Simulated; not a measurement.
# CuCl2Ca2O2, r2SCAN: a self-consistent calculation at fixed positions

Program: an electronic-structure code (development build), plane waves with its own PAW datasets. The cell is strained, with displaced atoms. It was generated, and needn't be a real material.

## Input

Lengths are in Å, energies in eV and positions fractional. Keys for the starting density, mixing and convergence are left out.

```yaml
crystal:
  lattice:
    - [-0.020372, 3.753333, -0.009935]
    - [3.756989, -0.020372, -0.004118]
    - [1.876311, 1.885787, -7.310941]
  atoms:
    - { symbol: Cu, position: [0.511682, 0.49071, 0.991799] }
    - { symbol: Cl, position: [0.30065, 0.323496, 0.365588] }
    - { symbol: Cl, position: [0.687361, 0.676965, 0.625266] }
    - { symbol: Ca, position: [0.111213, 0.103183, 0.790049] }
    - { symbol: Ca, position: [0.900369, 0.899239, 0.208498] }
    - { symbol: O, position: [0.502201, 0.992544, 0.994664] }
    - { symbol: O, position: [0.999571, 0.506174, 0.001858] }
kpoints:
  mp_grid: { grid: [5, 5, 3], shift: [0.0, 0.0, 0.5] }
magnetization:
  spin_polarized: false
scf:
  occupations: { method: fermi_dirac }
  lower_state_search: "off"
hamiltonian:
  pseudopotentials: { kind: paw }
  xc: r2scan
basis:
  ecutwfc: 500
```

## Result

- Free energy: -13589.6369 eV per cell, -1941.3767 eV per atom (its zero depends on the PAW datasets)
- Energy extrapolated to zero smearing: -13589.6290 eV per cell
- Valence electrons: 65
- k-points at the start of the run: 38
- Spin: not polarised

Electrons near each atom are the smooth valence density's integral over a sphere (radii in Å: Cu 1.40, Cl 1.28, Ca 1.40, O 0.95). The spheres may overlap, only waves up to 11 Å⁻¹ are summed, and the values aren't ionic charges.

| Atom | Electrons |
|---|---|
| Cu 1 | 19.72 |
| Cl 2 | 6.32 |
| Cl 3 | 6.31 |
| Ca 4 | 8.53 |
| Ca 5 | 8.53 |
| O 6 | 5.79 |
| O 7 | 5.79 |

Long-wave Fourier components of the smooth valence density, as the integral over the cell of the density times exp(-iG·r), in electrons:

| h k l | d, Å | Re | Im |
|---|---|---|---|
| 0 0 1 | 7.304 | 25.4 | 0.82 |
| 0 0 2 | 3.652 | 13.8 | 1.70 |
| 0 1 1 | 3.640 | -8.48 | -1.17 |
| 1 0 1 | 3.640 | -9.24 | -0.40 |
| 0 1 0 | 3.636 | -9.13 | -0.56 |
| 1 0 0 | 3.630 | -8.43 | 0.73 |
| 1 0 2 | 2.980 | -12.0 | -0.01 |
| 0 1 2 | 2.978 | -12.3 | -1.17 |
| 0 1 -1 | 2.971 | -11.8 | -0.07 |
| 1 0 -1 | 2.965 | -12.2 | 2.33 |
| 1 -1 0 | 2.670 | 21.2 | -1.80 |
| 1 1 1 | 2.641 | 21.1 | 0.41 |
| 1 -1 1 | 2.509 | 4.78 | -1.36 |
| 1 -1 -1 | 2.506 | 3.43 | -2.38 |

This state isn't known to be the ground state.
